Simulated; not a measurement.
# Co8B2Ce2, PBE: a self-consistent calculation at fixed positions

Program: an electronic-structure code (development build), plane waves with its own PAW datasets. The cell is strained, with displaced atoms. It was generated, and needn't be a real material.

## Input

Lengths are in Å, energies in eV and positions fractional. Keys for the starting density, mixing and convergence are left out.

```yaml
crystal:
  lattice:
    - [5.024247, 0.004842, 0.002062]
    - [-2.50793, 4.402129, 0.005416]
    - [0.002855, 0.01031, 6.939954]
  atoms:
    - { symbol: Co, position: [0.316226, 0.662976, 0.992234] }
    - { symbol: Co, position: [0.662835, 0.323817, 0.00181] }
    - { symbol: B, position: [0.324186, 0.66364, 0.50126] }
    - { symbol: B, position: [0.661936, 0.31765, 0.493449] }
    - { symbol: Co, position: [0.506908, 0.02051, 0.296795] }
    - { symbol: Co, position: [0.488941, 0.48191, 0.282769] }
    - { symbol: Co, position: [0.012592, 0.485595, 0.274275] }
    - { symbol: Co, position: [0.013309, 0.511271, 0.720734] }
    - { symbol: Co, position: [0.504476, 0.513459, 0.712608] }
    - { symbol: Co, position: [0.533533, 0.007095, 0.713068] }
    - { symbol: Ce, position: [0.997236, 0.984294, 0.504274] }
    - { symbol: Ce, position: [0.026039, 0.014078, 0.996044] }
kpoints:
  mp_grid: { grid: [4, 4, 3], shift: [0.0, 0.0, 0.0] }
magnetization:
  spin_polarized: false
scf:
  occupations: { method: fermi_dirac }
  lower_state_search: "off"
hamiltonian:
  pseudopotentials: { kind: paw }
  xc: pbe
basis:
  ecutwfc: 420
```

## Result

- Free energy: -54475.3768 eV per cell, -4539.6147 eV per atom (its zero depends on the PAW datasets)
- Energy extrapolated to zero smearing: -54475.0820 eV per cell
- Valence electrons: 166
- k-points at the start of the run: 26
- Spin: not polarised

Electrons near each atom are the smooth valence density's integral over a sphere (radii in Å: Co 1.39, B 1.15, Ce 1.40). The spheres may overlap, only waves up to 11 Å⁻¹ are summed, and the values aren't ionic charges.

| Atom | Electrons |
|---|---|
| Co 1 | 16.83 |
| Co 2 | 16.80 |
| B 3 | 3.04 |
| B 4 | 3.12 |
| Co 5 | 17.23 |
| Co 6 | 17.04 |
| Co 7 | 17.07 |
| Co 8 | 17.13 |
| Co 9 | 17.06 |
| Co 10 | 17.12 |
| Ce 11 | 9.46 |
| Ce 12 | 9.47 |

Long-wave Fourier components of the smooth valence density, as its integral over the cell times exp(-iG·r), in electrons:

| h k l | d, Å | Re | Im |
|---|---|---|---|
| 0 0 1 | 6.940 | 6.09 | 1.09 |
| 0 1 0 | 4.404 | -30.5 | -3.90 |
| 1 0 0 | 4.368 | -29.8 | -1.36 |
| 1 -1 0 | 4.361 | -32.4 | 2.49 |
| 0 1 1 | 3.724 | -15.1 | -0.45 |
| 0 1 -1 | 3.714 | -1.41 | -1.41 |
| 1 0 1 | 3.700 | -5.23 | -2.03 |
| 1 -1 -1 | 3.693 | -4.24 | -0.76 |
| 1 0 -1 | 3.693 | 0.10 | -2.45 |
| 1 -1 1 | 3.691 | -10.9 | -1.26 |
| 0 0 2 | 3.470 | -31.3 | 1.05 |
| 0 1 2 | 2.730 | 19.6 | 3.85 |
| 0 1 -2 | 2.722 | 17.2 | -0.28 |
| 1 0 2 | 2.720 | 17.3 | -3.54 |

This state isn't known to be the ground state.
